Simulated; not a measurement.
# O2NiNa, PBE: a self-consistent calculation at fixed positions

Program: an electronic-structure code (development build), plane waves with its own PAW datasets. The cell matches entry 4124638 of the Crystallography Open Database, at 1.042 times its volume per atom.

## Input

Lengths are in Å, energies in eV and positions fractional. Keys for the starting density, mixing and convergence are left out.

```yaml
crystal:
  lattice:
    - [0.0, 2.899141, 0.0]
    - [2.701473, -1.449571, 0.0]
    - [-0.717021, 1.449571, -5.307659]
  atoms:
    - { symbol: O, position: [0.278, 0.761, 0.205] }
    - { symbol: O, position: [0.722, 0.239, 0.795] }
    - { symbol: Ni, position: [0.0, 0.0, 0.0] }
    - { symbol: Na, position: [0.5, 0.5, 0.5] }
kpoints:
  mp_grid: { grid: [7, 7, 4], shift: [0.5, 0.0, 0.5] }
magnetization:
  spin_polarized: false
scf:
  occupations: { method: gaussian, width: 0.0254 }
  lower_state_search: "off"
hamiltonian:
  pseudopotentials: { kind: paw }
  xc: pbe
basis:
  ecutwfc: 420
```

## Result

- Free energy: -8460.2319 eV per cell, -2115.0580 eV per atom (its zero depends on the PAW datasets)
- Energy extrapolated to zero smearing: -8460.2307 eV per cell
- Valence electrons: 39
- k-points at the start of the run: 98
- Spin: not polarised

Electrons near each atom are the smooth valence density's integral over a sphere (radii in Å: O 0.95, Ni 1.38, Na 1.40). The spheres may overlap, only waves up to 11 Å⁻¹ are summed, and the values aren't ionic charges.

| Atom | Electrons |
|---|---|
| O 1 | 5.60 |
| O 2 | 5.60 |
| Ni 3 | 17.93 |
| Na 4 | 8.60 |

Long-wave Fourier components of the smooth valence density, as its integral over the cell times exp(-iG·r), in electrons:

| h k l | d, Å | Re | Im |
|---|---|---|---|
| 0 0 1 | 5.308 | 11.3 | 0.00 |
| 0 1 0 | 2.677 | 6.91 | 0.00 |
| 0 0 2 | 2.654 | 12.0 | 0.00 |
| 0 1 -1 | 2.530 | 11.1 | 0.00 |
| 1 0 0 | 2.516 | 4.77 | 0.00 |
| 1 -1 1 | 2.516 | 4.77 | 0.00 |
| 1 -1 0 | 2.444 | 10.6 | 0.00 |
| 1 0 1 | 2.444 | 10.6 | 0.00 |
| 0 1 1 | 2.271 | 24.1 | 0.00 |
| 1 0 -1 | 2.134 | 22.5 | 0.00 |
| 1 -1 2 | 2.134 | 22.5 | 0.00 |
| 0 1 -2 | 2.025 | 1.66 | 0.00 |
| 1 0 2 | 2.009 | 2.91 | 0.00 |
| 1 -1 -1 | 2.009 | 2.91 | 0.00 |

This state isn't known to be the ground state.
